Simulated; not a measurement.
# Os4O2F2Cl2, PBE: a self-consistent calculation at fixed positions

Program: an electronic-structure code (development build), plane waves with its own PAW datasets. The cell is a known structure type with other elements put in, at an estimated volume. It was generated, and needn't be a real material.

## Input

Lengths are in Å, energies in eV and positions fractional. Keys for the starting density, mixing and convergence are left out.

```yaml
crystal:
  lattice:
    - [-5.063566, 0.0, 0.0]
    - [0.0, -5.067814, 0.0]
    - [0.0, 2.533907, 5.548853]
  atoms:
    - { symbol: Os, position: [0.77954, 0.89651, 0.29302] }
    - { symbol: Os, position: [0.22046, 0.39651, 0.29302] }
    - { symbol: Os, position: [0.77954, 0.60349, 0.70698] }
    - { symbol: Os, position: [0.22046, 0.10349, 0.70698] }
    - { symbol: O, position: [0.0, 0.25, 0.5] }
    - { symbol: O, position: [0.0, 0.75, 0.5] }
    - { symbol: F, position: [0.5, 0.25, 0.5] }
    - { symbol: F, position: [0.5, 0.75, 0.5] }
    - { symbol: Cl, position: [0.7773, 0.25, 0.0] }
    - { symbol: Cl, position: [0.2227, 0.75, 0.0] }
kpoints:
  mp_grid: { grid: [4, 4, 3], shift: [0.0, 0.5, 0.5] }
magnetization:
  spin_polarized: false
scf:
  occupations: { method: cold, width: 0.064 }
  lower_state_search: "off"
hamiltonian:
  pseudopotentials: { kind: paw }
  xc: pbe
basis:
  ecutwfc: 420
```

## Result

- Free energy: -50428.6651 eV per cell, -5042.8665 eV per atom (its zero depends on the PAW datasets)
- Energy extrapolated to zero smearing: -50428.6659 eV per cell
- Valence electrons: 104
- k-points at the start of the run: 18
- Spin: not polarised

Electrons near each atom are the smooth valence density's integral over a sphere (radii in Å: Os 1.40, O 0.95, F 0.96, Cl 1.28). The spheres may overlap, only waves up to 11 Å⁻¹ are summed, and the values aren't ionic charges.

| Atom | Electrons |
|---|---|
| Os 1 | 14.67 |
| Os 2 | 14.67 |
| Os 3 | 14.67 |
| Os 4 | 14.67 |
| O 5 | 5.75 |
| O 6 | 5.75 |
| F 7 | 6.72 |
| F 8 | 6.72 |
| Cl 9 | 6.13 |
| Cl 10 | 6.13 |

Long-wave Fourier components of the smooth valence density, as its integral over the cell times exp(-iG·r), in electrons:

| h k l | d, Å | Re | Im |
|---|---|---|---|
| 0 0 1 | 5.549 | -26.5 | 0.00 |
| 1 0 0 | 5.064 | 9.42 | 0.00 |
| 1 0 1 | 3.740 | 1.38 | 0.00 |
| 1 0 -1 | 3.740 | 1.38 | 0.00 |
| 1 1 0 | 3.409 | -16.2 | 0.00 |
| 1 1 -1 | 3.409 | -16.2 | 0.00 |
| 1 -1 0 | 3.409 | 16.2 | 0.00 |
| 1 -1 1 | 3.409 | 16.2 | 0.00 |
| 0 0 2 | 2.774 | -3.87 | 0.00 |
| 1 1 1 | 2.573 | 33.0 | 0.00 |
| 1 1 -2 | 2.573 | 33.0 | 0.00 |
| 1 -1 2 | 2.573 | -33.0 | 0.00 |
| 1 -1 -1 | 2.573 | -33.0 | 0.00 |
| 0 2 -1 | 2.534 | -18.0 | 0.00 |

This state isn't known to be the ground state.
